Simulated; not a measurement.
# FeNi, PBEsol: a self-consistent calculation at fixed positions

Program: an electronic-structure code (development build), plane waves with its own PAW datasets. The cell is a known structure type with other elements put in, at an estimated volume, with no exact symmetry. It was generated, and needn't be a real material.

## Input

Lengths are in Å, energies in eV and positions fractional. Keys for the starting density, mixing and convergence are left out.

```yaml
crystal:
  lattice:
    - [2.81724844, -0.08977441, 0.09809746]
    - [0.0901951, 2.8649938, 0.05711845]
    - [-0.08443583, -0.01930563, 2.89973588]
  atoms:
    - { symbol: Fe, position: [0.995043653, 0.984187661, 0.019978103], spin: 3.3, spin_axis: [0.0, 0.0, 1.0] }
    - { symbol: Ni, position: [0.494017481, 0.500573001, 0.524441141], spin: 1.65, spin_axis: [0.83953, 0.0, -0.54332] }
kpoints:
  mp_grid: { grid: [6, 6, 6], shift: [0.0, 0.5, 0.0] }
magnetization:
  noncollinear: true
  spin_orbit: false
scf:
  occupations: { method: fermi_dirac }
hamiltonian:
  pseudopotentials: { kind: paw }
  xc: pbesol
basis:
  ecutwfc: 420
```

## Result

The moments were held by a constraint that the input above leaves out: spin_locking {"lock_directions": true}.

- Free energy: -10253.3892 eV per cell, -5126.6946 eV per atom (its zero depends on the PAW datasets)
- Energy extrapolated to zero smearing: -10253.3253 eV per cell
- Valence electrons: 34
- k-points at the start of the run: 108
- Spin: spinor wavefunctions
- Total spin moment of the cell: about (0.0, 0.0, 2.9) μB

Electrons near each atom are the smooth valence density's integral over a sphere (radii in Å: Fe 1.40, Ni 1.38). The spheres may overlap, only waves up to 11 Å⁻¹ are summed, and the values aren't ionic charges. The spin moments are the program's own, under a smooth weight round each atom that overlaps its neighbours', so an atom can show some of a neighbour's spin and they needn't add up to the total.

| Atom | Electrons | Spin moment (x, y, z), μB |
|---|---|---|
| Fe 1 | 15.70 | 0.00, 0.00, 2.70 |
| Ni 2 | 17.84 | 0.00, 0.00, 0.08 |

Long-wave Fourier components of the smooth valence density, as the integral over the cell of the density times exp(-iG·r), in electrons:

| h k l | d, Å | Re | Im |
|---|---|---|---|
| 0 0 1 | 2.901 | -2.15 | 0.65 |
| 0 1 0 | 2.867 | -2.28 | 1.16 |
| 1 0 0 | 2.820 | -2.22 | -0.15 |
| 0 1 1 | 2.052 | 19.1 | -1.89 |
| 1 0 1 | 2.028 | 18.9 | -2.02 |
| 0 1 -1 | 2.026 | 18.7 | 3.46 |
| 1 0 -1 | 2.016 | 18.6 | 3.31 |
| 1 1 0 | 2.011 | 18.8 | 1.45 |
| 1 -1 0 | 2.010 | 18.8 | -0.14 |
| 1 1 1 | 1.663 | -1.87 | 1.08 |
| 1 -1 -1 | 1.656 | -1.77 | -1.30 |
| 1 -1 1 | 1.649 | -2.00 | -0.33 |
| 1 1 -1 | 1.643 | -1.99 | 0.09 |
| 0 0 2 | 1.450 | 12.6 | -3.66 |
